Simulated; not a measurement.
# N6H8Yb, PBE: a self-consistent calculation at fixed positions

Program: an electronic-structure code (development build), plane waves with its own PAW datasets. The system is an isolated atom, molecule or cluster in a periodic box.

## Input

Lengths are in Å, energies in eV and positions fractional. Keys for the starting density, mixing and convergence are left out.

```yaml
crystal:
  lattice:
    - [13.877147, 0.0, 0.0]
    - [0.0, 12.869383, 0.0]
    - [0.0, 0.0, 13.303655]
  atoms:
    - { symbol: "N", position: [0.530262745, 0.602322665, 0.648689746] }
    - { symbol: H, position: [0.590204057, 0.570865291, 0.66223266] }
    - { symbol: H, position: [0.48104629, 0.550880871, 0.680141197] }
    - { symbol: Yb, position: [0.509026431, 0.496287009, 0.489564649], spin: 1 }
    - { symbol: "N", position: [0.688840374, 0.521415055, 0.453146529] }
    - { symbol: "N", position: [0.472422088, 0.66934768, 0.391770183] }
    - { symbol: "N", position: [0.550520087, 0.33065232, 0.581396495] }
    - { symbol: "N", position: [0.492707069, 0.386114674, 0.319858803] }
    - { symbol: H, position: [0.669159222, 0.525318769, 0.3736378] }
    - { symbol: H, position: [0.693359792, 0.594876625, 0.479795546] }
    - { symbol: H, position: [0.560227475, 0.355496004, 0.333026291] }
    - { symbol: H, position: [0.44038258, 0.345098639, 0.357254334] }
    - { symbol: "N", position: [0.330016309, 0.474628484, 0.52063939] }
    - { symbol: H, position: [0.306640208, 0.479392025, 0.446692431] }
    - { symbol: H, position: [0.32334878, 0.54969541, 0.552039396] }
kpoints:
  mp_grid: { grid: [1, 1, 1], shift: [0.0, 0.0, 0.0] }
magnetization:
  spin_polarized: true
scf:
  occupations: { method: fermi_dirac }
hamiltonian:
  pseudopotentials: { kind: paw }
  xc: pbe
basis:
  ecutwfc: 420
```

## Result

- Free energy: -16215.1794 eV per cell, -1081.0120 eV per atom (its zero depends on the PAW datasets)
- Energy extrapolated to zero smearing: -16215.0713 eV per cell
- Valence electrons: 62
- k-points at the start of the run: 1
- Spin: collinear
- Total spin moment of the cell: about 8.0 μB

Electrons near each atom are the smooth valence density's integral over a sphere (radii in Å: N 1.02, H 0.66, Yb 1.40). The spheres may overlap, only waves up to 11 Å⁻¹ are summed, and the values aren't ionic charges. The spin moments are the program's own, from other spheres that don't overlap.

| Atom | Electrons | Spin moment, μB |
|---|---|---|
| N 1 | 5.15 | 0.10 |
| H 2 | 1.12 | 0.00 |
| H 3 | 0.93 | 0.00 |
| Yb 4 | 21.87 | 0.57 |
| N 5 | 5.01 | 0.13 |
| N 6 | 4.12 | 2.32 |
| N 7 | 4.14 | 2.21 |
| N 8 | 5.04 | 0.14 |
| H 9 | 0.84 | 0.00 |
| H 10 | 0.97 | 0.00 |
| H 11 | 0.94 | 0.00 |
| H 12 | 0.95 | 0.00 |
| N 13 | 5.03 | 0.13 |
| H 14 | 0.93 | 0.00 |
| H 15 | 0.90 | 0.00 |

Long-wave Fourier components of the smooth valence density, as its integral over the cell times exp(-iG·r), in electrons:

| h k l | d, Å | Re | Im |
|---|---|---|---|
| 1 0 0 | 13.877 | -51.9 | 3.34 |
| 0 0 1 | 13.304 | -51.3 | -4.13 |
| 0 1 0 | 12.869 | -51.9 | -0.95 |
| 1 0 1 | 9.603 | 42.4 | 0.72 |
| 1 0 -1 | 9.603 | 42.1 | -5.76 |
| 1 1 0 | 9.436 | 42.1 | -1.48 |
| 1 -1 0 | 9.436 | 43.3 | -3.85 |
| 0 1 1 | 9.250 | 42.0 | 3.43 |
| 0 1 -1 | 9.250 | 46.2 | -2.50 |
| 1 1 1 | 7.697 | -34.0 | -0.79 |
| 1 1 -1 | 7.697 | -36.6 | 3.37 |
| 1 -1 1 | 7.697 | -39.4 | 0.50 |
| 1 -1 -1 | 7.697 | -33.0 | 4.76 |
| 2 0 0 | 6.939 | 33.1 | -4.79 |

This state isn't known to be the ground state.
